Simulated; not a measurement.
# Sr5Cd2Sb4O2, a composed functional: a self-consistent calculation at fixed positions

Program: an electronic-structure code (development build), plane waves with its own PAW datasets. The cell is a known structure type with other elements put in, at an estimated volume. It was generated, and needn't be a real material.

## Input

Lengths are in Å, energies in eV and positions fractional. Keys for the starting density, mixing and convergence are left out.

```yaml
crystal:
  lattice:
    - [0.0, 4.814308, 0.0]
    - [8.424722, -2.407154, 0.0]
    - [-0.337184, 2.407154, -8.808076]
  atoms:
    - { symbol: Sr, position: [0.02659, 0.3501, 0.29692] }
    - { symbol: Sr, position: [0.97341, 0.6499, 0.70308] }
    - { symbol: Sr, position: [0.2997, 0.94944, 0.35004] }
    - { symbol: Sr, position: [0.7003, 0.05056, 0.64996] }
    - { symbol: Sr, position: [0.0, 0.0, 0.0] }
    - { symbol: Cd, position: [0.26114, 0.39981, 0.87753] }
    - { symbol: Cd, position: [0.73886, 0.60019, 0.12247] }
    - { symbol: Sb, position: [0.36548, 0.72058, 0.98962] }
    - { symbol: Sb, position: [0.63452, 0.27942, 0.01038] }
    - { symbol: Sb, position: [0.39272, 0.35212, 0.56668] }
    - { symbol: Sb, position: [0.60728, 0.64788, 0.43332] }
    - { symbol: O, position: [0.1297, 0.9462, 0.6868] }
    - { symbol: O, position: [0.8703, 0.0538, 0.3132] }
kpoints:
  mp_grid: { grid: [4, 2, 2], shift: [0.5, 0.5, 0.0] }
magnetization:
  spin_polarized: false
scf:
  occupations: { method: fermi_dirac, width: 0.0557 }
  lower_state_search: "off"
hamiltonian:
  pseudopotentials: { kind: paw }
  xc:
    exchange: { pbe: { weight: 1.0, kappa: 1.285, mu: 0.1887 } }
    correlation: lda
basis:
  ecutwfc: 420
```

## Result

- Free energy: -61683.3393 eV per cell, -4744.8723 eV per atom (its zero depends on the PAW datasets)
- Energy extrapolated to zero smearing: -61683.3392 eV per cell
- Valence electrons: 162
- k-points at the start of the run: 8
- Spin: not polarised

Electrons near each atom are the smooth valence density's integral over a sphere (radii in Å: Sr 1.40, Cd 1.40, Sb 1.40, O 0.95). The spheres may overlap, only waves up to 11 Å⁻¹ are summed, and the values aren't ionic charges.

| Atom | Electrons |
|---|---|
| Sr 1 | 8.05 |
| Sr 2 | 8.05 |
| Sr 3 | 8.01 |
| Sr 4 | 8.01 |
| Sr 5 | 8.04 |
| Cd 6 | 18.84 |
| Cd 7 | 18.84 |
| Sb 8 | 13.29 |
| Sb 9 | 13.29 |
| Sb 10 | 13.28 |
| Sb 11 | 13.28 |
| O 12 | 5.59 |
| O 13 | 5.59 |

Long-wave Fourier components of the smooth valence density, as its integral over the cell times exp(-iG·r), in electrons:

| h k l | d, Å | Re | Im |
|---|---|---|---|
| 0 0 1 | 8.808 | 18.2 | 0.00 |
| 0 1 0 | 8.419 | -26.0 | 0.00 |
| 0 1 -1 | 6.206 | -23.5 | 0.00 |
| 0 1 1 | 5.973 | -4.03 | 0.00 |
| 1 0 0 | 4.489 | -12.7 | 0.00 |
| 1 -1 1 | 4.489 | -12.7 | 0.00 |
| 1 0 1 | 4.465 | 26.6 | 0.00 |
| 1 -1 0 | 4.465 | 26.6 | 0.00 |
| 0 0 2 | 4.404 | 23.3 | 0.00 |
| 0 2 0 | 4.209 | 3.33 | 0.00 |
| 0 1 -2 | 3.965 | -19.0 | 0.00 |
| 0 2 -1 | 3.856 | 8.82 | 0.00 |
| 0 1 2 | 3.842 | -4.97 | 0.00 |
| 0 2 1 | 3.743 | -27.1 | 0.00 |

This state isn't known to be the ground state.
